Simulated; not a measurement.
# Au6Ir3, r2SCAN: a self-consistent calculation at fixed positions

Program: an electronic-structure code (development build), plane waves with its own PAW datasets. The cell is a known structure type with other elements put in, at an estimated volume. It was generated, and needn't be a real material.

## Input

Lengths are in Å, energies in eV and positions fractional. Keys for the starting density, mixing and convergence are left out.

```yaml
crystal:
  lattice:
    - [0.0, 3.49001335, 0.0]
    - [8.65701398, -1.74500718, 0.0]
    - [0.03563484, 0.0, -4.63992791]
  atoms:
    - { symbol: Au, position: [0.4557, 0.9114, 0.2225] }
    - { symbol: Au, position: [0.5443, 0.0886, 0.7775] }
    - { symbol: Au, position: [0.8788, 0.7576, 0.7139] }
    - { symbol: Au, position: [0.1212, 0.2424, 0.2861] }
    - { symbol: Au, position: [0.7806, 0.5612, 0.2402] }
    - { symbol: Au, position: [0.2194, 0.4388, 0.7598] }
    - { symbol: Ir, position: [0.3405, 0.681, 0.9979] }
    - { symbol: Ir, position: [0.6595, 0.319, 0.0021] }
    - { symbol: Ir, position: [0.0, 0.0, 0.5] }
kpoints:
  mp_grid: { grid: [5, 2, 4], shift: [0.5, 0.0, 0.5] }
magnetization:
  spin_polarized: false
scf:
  occupations: { method: fermi_dirac }
  lower_state_search: "off"
hamiltonian:
  pseudopotentials: { kind: paw }
  xc: r2scan
basis:
  ecutwfc: 500
```

## Result

- Free energy: -114806.7736 eV per cell, -12756.3082 eV per atom (its zero depends on the PAW datasets)
- Energy extrapolated to zero smearing: -114806.6719 eV per cell
- Valence electrons: 165
- k-points at the start of the run: 20
- Spin: not polarised

Electrons near each atom are the smooth valence density's integral over a sphere (radii in Å: Au 1.40, Ir 1.40). The spheres may overlap, only waves up to 11 Å⁻¹ are summed, and the values aren't ionic charges.

| Atom | Electrons |
|---|---|
| Au 1 | 18.72 |
| Au 2 | 18.72 |
| Au 3 | 18.63 |
| Au 4 | 18.63 |
| Au 5 | 18.52 |
| Au 6 | 18.52 |
| Ir 7 | 17.33 |
| Ir 8 | 17.33 |
| Ir 9 | 17.30 |

Long-wave Fourier components of the smooth valence density, as its integral over the cell times exp(-iG·r), in electrons:

| h k l | d, Å | Re | Im |
|---|---|---|---|
| 0 1 0 | 8.657 | 1.45 | 0.00 |
| 0 0 1 | 4.640 | 13.7 | 0.00 |
| 0 2 0 | 4.328 | 1.05 | 0.00 |
| 0 1 1 | 4.103 | -23.5 | 0.00 |
| 0 1 -1 | 4.077 | -18.3 | 0.00 |
| 1 0 0 | 3.421 | -2.08 | 0.00 |
| 1 -1 0 | 3.421 | -2.08 | 0.00 |
| 0 2 1 | 3.177 | -13.2 | 0.00 |
| 0 2 -1 | 3.153 | -18.1 | 0.00 |
| 1 1 0 | 2.986 | -13.9 | 0.00 |
| 1 -2 0 | 2.986 | -13.9 | 0.00 |
| 0 3 0 | 2.886 | 13.6 | 0.00 |
| 1 0 1 | 2.756 | -24.8 | 0.00 |
| 1 -1 -1 | 2.756 | -24.8 | 0.00 |

This state isn't known to be the ground state.
